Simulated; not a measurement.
# Br8P16, r2SCAN: a self-consistent calculation at fixed positions

Program: an electronic-structure code (development build), plane waves with its own PAW datasets. The cell is a slab in vacuum. It was generated, and needn't be a real material.

## Input

Lengths are in Å, energies in eV and positions fractional. Keys for the starting density, mixing and convergence are left out.

```yaml
crystal:
  lattice:
    - [5.827043, 0.0, 0.0]
    - [0.21498, -13.017486, 0.0]
    - [0.0, 0.0, 22.2242135]
  atoms:
    - { symbol: Br, position: [0.531971, 0.985076, 0.38795414] }
    - { symbol: Br, position: [0.538235, 0.988362, 0.53456511] }
    - { symbol: Br, position: [0.447369, 0.492256, 0.46233865] }
    - { symbol: Br, position: [0.448692, 0.488877, 0.60865187] }
    - { symbol: Br, position: [0.891325, 0.00414, 0.46919449] }
    - { symbol: Br, position: [0.896677, 0.989525, 0.6140546] }
    - { symbol: Br, position: [0.067779, 0.504618, 0.38246573] }
    - { symbol: Br, position: [0.111006, 0.496313, 0.54108843] }
    - { symbol: P, position: [0.308441, 0.102786, 0.46610334] }
    - { symbol: P, position: [0.296905, 0.091433, 0.60503478] }
    - { symbol: P, position: [0.714985, 0.61228, 0.3910436] }
    - { symbol: P, position: [0.699018, 0.587675, 0.55092346] }
    - { symbol: P, position: [0.359765, 0.338247, 0.38445411] }
    - { symbol: P, position: [0.340461, 0.334698, 0.54127166] }
    - { symbol: P, position: [0.642946, 0.852397, 0.46021284] }
    - { symbol: P, position: [0.644075, 0.850728, 0.61474511] }
    - { symbol: P, position: [0.870007, 0.39109, 0.46135039] }
    - { symbol: P, position: [0.826515, 0.384649, 0.61042479] }
    - { symbol: P, position: [0.177739, 0.884545, 0.38422847] }
    - { symbol: P, position: [0.152233, 0.895298, 0.5447666] }
    - { symbol: P, position: [0.803856, 0.139846, 0.39081202] }
    - { symbol: P, position: [0.793423, 0.141241, 0.52984525] }
    - { symbol: P, position: [0.21858, 0.650784, 0.46441949] }
    - { symbol: P, position: [0.168649, 0.654473, 0.61753427] }
kpoints:
  mp_grid: { grid: [3, 2, 1], shift: [0.5, 0.5, 0.0] }
magnetization:
  spin_polarized: false
scf:
  occupations: { method: cold, width: 0.2706 }
  lower_state_search: "off"
hamiltonian:
  pseudopotentials: { kind: paw }
  xc: r2scan
efield:
  axis: 3
  dipole_correction: true
  amplitude: 0.013
basis:
  ecutwfc: 500
```

## Result

- Free energy: -34442.3187 eV per cell, -1435.0966 eV per atom (its zero depends on the PAW datasets)
- Energy extrapolated to zero smearing: -34442.3153 eV per cell
- Valence electrons: 136
- k-points at the start of the run: 3
- Spin: not polarised

Electrons near each atom are the smooth valence density's integral over a sphere (radii in Å: Br 1.40, P 1.39). The spheres may overlap, only waves up to 11 Å⁻¹ are summed, and the values aren't ionic charges.

| Atom | Electrons |
|---|---|
| Br 1 | 6.19 |
| Br 2 | 6.46 |
| Br 3 | 6.19 |
| Br 4 | 6.26 |
| Br 5 | 6.42 |
| Br 6 | 6.21 |
| Br 7 | 6.09 |
| Br 8 | 6.32 |
| P 9 | 4.01 |
| P 10 | 4.03 |
| P 11 | 3.96 |
| P 12 | 4.07 |
| P 13 | 3.84 |
| P 14 | 4.01 |
| P 15 | 4.16 |
| P 16 | 4.09 |
| P 17 | 3.94 |
| P 18 | 3.96 |
| P 19 | 3.97 |
| P 20 | 4.08 |
| P 21 | 3.98 |
| P 22 | 4.18 |
| P 23 | 3.98 |
| P 24 | 3.88 |

Long-wave Fourier components of the smooth valence density, as its integral over the cell times exp(-iG·r), in electrons:

| h k l | d, Å | Re | Im |
|---|---|---|---|
| 0 0 1 | 22.224 | -115 | 0.57 |
| 0 1 0 | 13.018 | 1.44 | 0.63 |
| 0 1 1 | 11.232 | -3.00 | 0.04 |
| 0 1 -1 | 11.232 | 0.02 | 0.06 |
| 0 0 2 | 11.112 | 65.5 | -1.32 |
| 0 1 2 | 8.452 | 3.28 | -1.28 |
| 0 1 -2 | 8.452 | -0.06 | -1.80 |
| 0 0 3 | 7.408 | -12.9 | 2.07 |
| 0 2 0 | 6.509 | 42.4 | 3.70 |
| 0 1 3 | 6.439 | -1.99 | 1.98 |
| 0 1 -3 | 6.439 | -1.48 | 3.41 |
| 0 2 1 | 6.246 | -37.2 | -1.91 |
| 0 2 -1 | 6.246 | -35.5 | -3.58 |
| 1 0 0 | 5.826 | -3.70 | -0.41 |

This state isn't known to be the ground state.
